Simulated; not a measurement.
# Sm2S2FeSnRu2, LDA +U: a self-consistent calculation at fixed positions

Program: an electronic-structure code (development build), plane waves with its own PAW datasets. The cell is a stack of two films. It was generated, and needn't be a real material.

## Input

Lengths are in Å, energies in eV and positions fractional. Keys for the starting density, mixing and convergence are left out.

```yaml
crystal:
  lattice:
    - [4.23185, 0.008778, -0.026779]
    - [2.108323, -3.605469, 0.004761]
    - [-0.065415, -0.051196, 10.303547]
  atoms:
    - { symbol: Sm, position: [0.979979, 0.894355, 0.215822], spin: 5.0 }
    - { symbol: Sm, position: [0.294658, 0.251726, 0.514871], spin: 5.0 }
    - { symbol: S, position: [0.339244, 0.247961, 0.073672] }
    - { symbol: S, position: [0.65807, 0.567553, 0.383158] }
    - { symbol: Fe, position: [0.346871, 0.695525, 0.659801], spin: 4.0 }
    - { symbol: Sn, position: [0.021379, 0.364015, 0.837253] }
    - { symbol: Ru, position: [0.669043, 0.035144, 0.732701], spin: 2.0 }
    - { symbol: Ru, position: [0.350694, 0.698945, 0.92083], spin: 2.0 }
kpoints:
  mp_grid: { grid: [5, 5, 2], shift: [0.0, 0.0, 0.0] }
magnetization:
  spin_polarized: true
scf:
  occupations: { method: gaussian, width: 0.0364 }
hamiltonian:
  pseudopotentials: { kind: paw }
  xc: lda
  hubbard:
    projectors: all-electron-ortho-atomic
    sites:
      - { species: Fe, l: d, u_eff: 5.1 }
      - { species: Sm, l: f, u_eff: 3.74 }
total_charge: 2
basis:
  ecutwfc: 420
```

## Result

- Free energy: -39677.8208 eV per cell, -4959.7276 eV per atom (its zero depends on the PAW datasets)
- Energy extrapolated to zero smearing: -39677.8189 eV per cell
- Valence electrons: 104
- k-points at the start of the run: 26
- Spin: collinear
- Total spin moment of the cell: about 7.0 μB

Electrons near each atom are the smooth valence density's integral over a sphere (radii in Å: Sm 1.40, S 1.32, Fe 1.40, Sn 1.40, Ru 1.40). The spheres may overlap, only waves up to 11 Å⁻¹ are summed, and the values aren't ionic charges. The spin moments are the program's own, from other spheres that don't overlap.

| Atom | Electrons | Spin moment, μB |
|---|---|---|
| Sm 1 | 13.56 | 5.36 |
| Sm 2 | 13.88 | 5.25 |
| S 3 | 5.27 | -0.04 |
| S 4 | 5.30 | -0.09 |
| Fe 5 | 15.59 | -3.13 |
| Sn 6 | 12.59 | 0.01 |
| Ru 7 | 15.24 | -0.45 |
| Ru 8 | 15.03 | -0.23 |

Long-wave Fourier components of the smooth valence density, as its integral over the cell times exp(-iG·r), in electrons:

| h k l | d, Å | Re | Im |
|---|---|---|---|
| 0 0 1 | 10.303 | -0.51 | 27.3 |
| 0 0 2 | 5.151 | -12.8 | -0.99 |
| 1 0 0 | 3.657 | -6.34 | -19.2 |
| 1 1 0 | 3.644 | 7.36 | 6.46 |
| 0 1 0 | 3.610 | 1.85 | 6.83 |
| 1 0 -1 | 3.464 | 1.06 | 15.7 |
| 1 1 -1 | 3.442 | 3.36 | -2.08 |
| 0 0 3 | 3.434 | -5.51 | 7.51 |
| 1 1 1 | 3.429 | 11.7 | -3.65 |
| 1 0 1 | 3.429 | 14.9 | -12.9 |
| 0 1 1 | 3.417 | -1.18 | 1.50 |
| 0 1 -1 | 3.396 | -0.92 | 11.8 |
| 1 0 -2 | 3.005 | -6.32 | -24.0 |
| 1 1 -2 | 2.983 | -22.5 | -3.63 |

This state isn't known to be the ground state. An open f shell has many self-consistent states, and a run often ends in a higher one.
